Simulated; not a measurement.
# BC2OH7, PBEsol: a self-consistent calculation at fixed positions

Program: an electronic-structure code (development build), plane waves with its own PAW datasets. The system is an isolated atom, molecule or cluster in a periodic box.

## Input

Lengths are in Å, energies in eV and positions fractional. Keys for the starting density, mixing and convergence are left out.

```yaml
crystal:
  lattice:
    - [12.703537, 0.0, 0.0]
    - [0.0, 12.01979, 0.0]
    - [0.0, 0.0, 11.574513]
  atoms:
    - { symbol: B, position: [0.428416707, 0.481958668, 0.437419079] }
    - { symbol: C, position: [0.510135887, 0.561104456, 0.515808989] }
    - { symbol: C, position: [0.603779188, 0.490759521, 0.551268558] }
    - { symbol: O, position: [0.572297353, 0.403209367, 0.622394963] }
    - { symbol: H, position: [0.449676428, 0.42044302, 0.377605037] }
    - { symbol: H, position: [0.344045464, 0.496182534, 0.456270819] }
    - { symbol: H, position: [0.539951783, 0.636383469, 0.459547609] }
    - { symbol: H, position: [0.472372157, 0.583847847, 0.586674778] }
    - { symbol: H, position: [0.655954536, 0.536089905, 0.574013263] }
    - { symbol: H, position: [0.630258144, 0.441329156, 0.479878189] }
    - { symbol: H, position: [0.520073748, 0.363616531, 0.592375873] }
kpoints:
  mp_grid: { grid: [1, 1, 1], shift: [0.0, 0.0, 0.0] }
magnetization:
  spin_polarized: false
scf:
  occupations: { method: fermi_dirac }
  lower_state_search: "off"
hamiltonian:
  pseudopotentials: { kind: paw }
  xc: pbesol
basis:
  ecutwfc: 420
```

## Result

- Free energy: -1312.9404 eV per cell, -119.3582 eV per atom (its zero depends on the PAW datasets)
- Energy extrapolated to zero smearing: -1312.9404 eV per cell
- Valence electrons: 24
- k-points at the start of the run: 1
- Spin: not polarised

Electrons near each atom are the smooth valence density's integral over a sphere (radii in Å: B 1.15, C 1.06, O 0.95, H 0.66). The spheres may overlap, only waves up to 11 Å⁻¹ are summed, and the values aren't ionic charges.

| Atom | Electrons |
|---|---|
| B 1 | 3.41 |
| C 2 | 4.58 |
| C 3 | 5.11 |
| O 4 | 6.07 |
| H 5 | 0.91 |
| H 6 | 0.87 |
| H 7 | 0.75 |
| H 8 | 1.01 |
| H 9 | 1.17 |
| H 10 | 0.92 |
| H 11 | 1.29 |

Long-wave Fourier components of the smooth valence density, as its integral over the cell times exp(-iG·r), in electrons:

| h k l | d, Å | Re | Im |
|---|---|---|---|
| 1 0 0 | 12.704 | -20.3 | 4.59 |
| 0 1 0 | 12.020 | -20.9 | -2.65 |
| 0 0 1 | 11.575 | -20.3 | 4.85 |
| 1 1 0 | 8.731 | 19.0 | -1.73 |
| 1 -1 0 | 8.731 | 16.3 | -5.99 |
| 1 0 1 | 8.556 | 13.5 | -7.91 |
| 1 0 -1 | 8.556 | 20.8 | 0.49 |
| 0 1 1 | 8.337 | 19.8 | -2.48 |
| 0 1 -1 | 8.337 | 15.8 | 5.34 |
| 1 1 1 | 6.970 | -14.5 | 6.75 |
| 1 1 -1 | 6.970 | -17.3 | -2.55 |
| 1 -1 1 | 6.970 | -9.07 | 6.31 |
| 1 -1 -1 | 6.970 | -19.0 | 2.11 |
| 2 0 0 | 6.352 | 11.8 | -7.15 |

This state isn't known to be the ground state.
